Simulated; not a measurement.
# O6MgSr2, PBEsol: a self-consistent calculation at fixed positions

Program: an electronic-structure code (development build), plane waves with its own PAW datasets. The cell is a crystal's, with a point defect. It was generated, and needn't be a real material.

## Input

Lengths are in Å, energies in eV and positions fractional. Keys for the starting density, mixing and convergence are left out.

```yaml
crystal:
  lattice:
    - [0.04944, 5.639387, 0.114315]
    - [5.780932, 0.04944, 0.019416]
    - [2.901379, 2.76312, -4.063036]
  atoms:
    - { symbol: O, position: [0.249652, 0.247588, 0.00431] }
    - { symbol: O, position: [0.248418, 0.758076, 0.002191] }
    - { symbol: O, position: [0.750943, 0.747129, 0.003965] }
    - { symbol: O, position: [0.760355, 0.248335, 0.99752] }
    - { symbol: Mg, position: [0.507607, 0.504395, 0.990902] }
    - { symbol: O, position: [0.24526, 0.252908, 0.509717] }
    - { symbol: O, position: [0.748481, 0.75065, 0.491178] }
    - { symbol: Sr, position: [0.753885, 0.239265, 0.50475] }
    - { symbol: Sr, position: [0.258263, 0.754258, 0.490473] }
kpoints:
  mp_grid: { grid: [4, 4, 4], shift: [0.0, 0.5, 0.0] }
magnetization:
  spin_polarized: false
scf:
  occupations: { method: fermi_dirac }
  lower_state_search: "off"
hamiltonian:
  pseudopotentials: { kind: paw }
  xc: pbesol
basis:
  ecutwfc: 420
```

## Result

- Free energy: -12255.0573 eV per cell, -1361.6730 eV per atom (its zero depends on the PAW datasets)
- Energy extrapolated to zero smearing: -12254.7794 eV per cell
- Valence electrons: 66
- k-points at the start of the run: 32
- Spin: not polarised

Electrons near each atom are the smooth valence density's integral over a sphere (radii in Å: O 0.95, Mg 1.40, Sr 1.40). The spheres may overlap, only waves up to 11 Å⁻¹ are summed, and the values aren't ionic charges.

| Atom | Electrons |
|---|---|
| O 1 | 5.34 |
| O 2 | 5.32 |
| O 3 | 5.34 |
| O 4 | 5.33 |
| Mg 5 | 9.85 |
| O 6 | 5.32 |
| O 7 | 5.35 |
| Sr 8 | 7.94 |
| Sr 9 | 7.94 |

Long-wave Fourier components of the smooth valence density, as its integral over the cell times exp(-iG·r), in electrons:

| h k l | d, Å | Re | Im |
|---|---|---|---|
| 0 1 0 | 4.749 | -7.41 | 0.25 |
| 1 0 0 | 4.743 | -7.93 | 0.41 |
| 0 1 1 | 4.721 | -7.15 | -0.28 |
| 1 0 1 | 4.570 | -7.85 | -0.07 |
| 0 0 1 | 4.127 | 5.86 | 0.04 |
| 1 1 1 | 4.070 | 5.86 | -0.42 |
| 1 -1 0 | 4.001 | 6.03 | 0.76 |
| 1 1 0 | 2.947 | 7.44 | -1.32 |
| 1 -1 -1 | 2.908 | 7.42 | -1.36 |
| 0 2 1 | 2.890 | 7.32 | 0.57 |
| 1 1 2 | 2.851 | 7.17 | 0.28 |
| 1 -1 1 | 2.839 | 7.11 | -0.68 |
| 2 0 1 | 2.818 | 7.07 | 0.22 |
| 1 0 -1 | 2.512 | -6.13 | 0.65 |

This state isn't known to be the ground state.
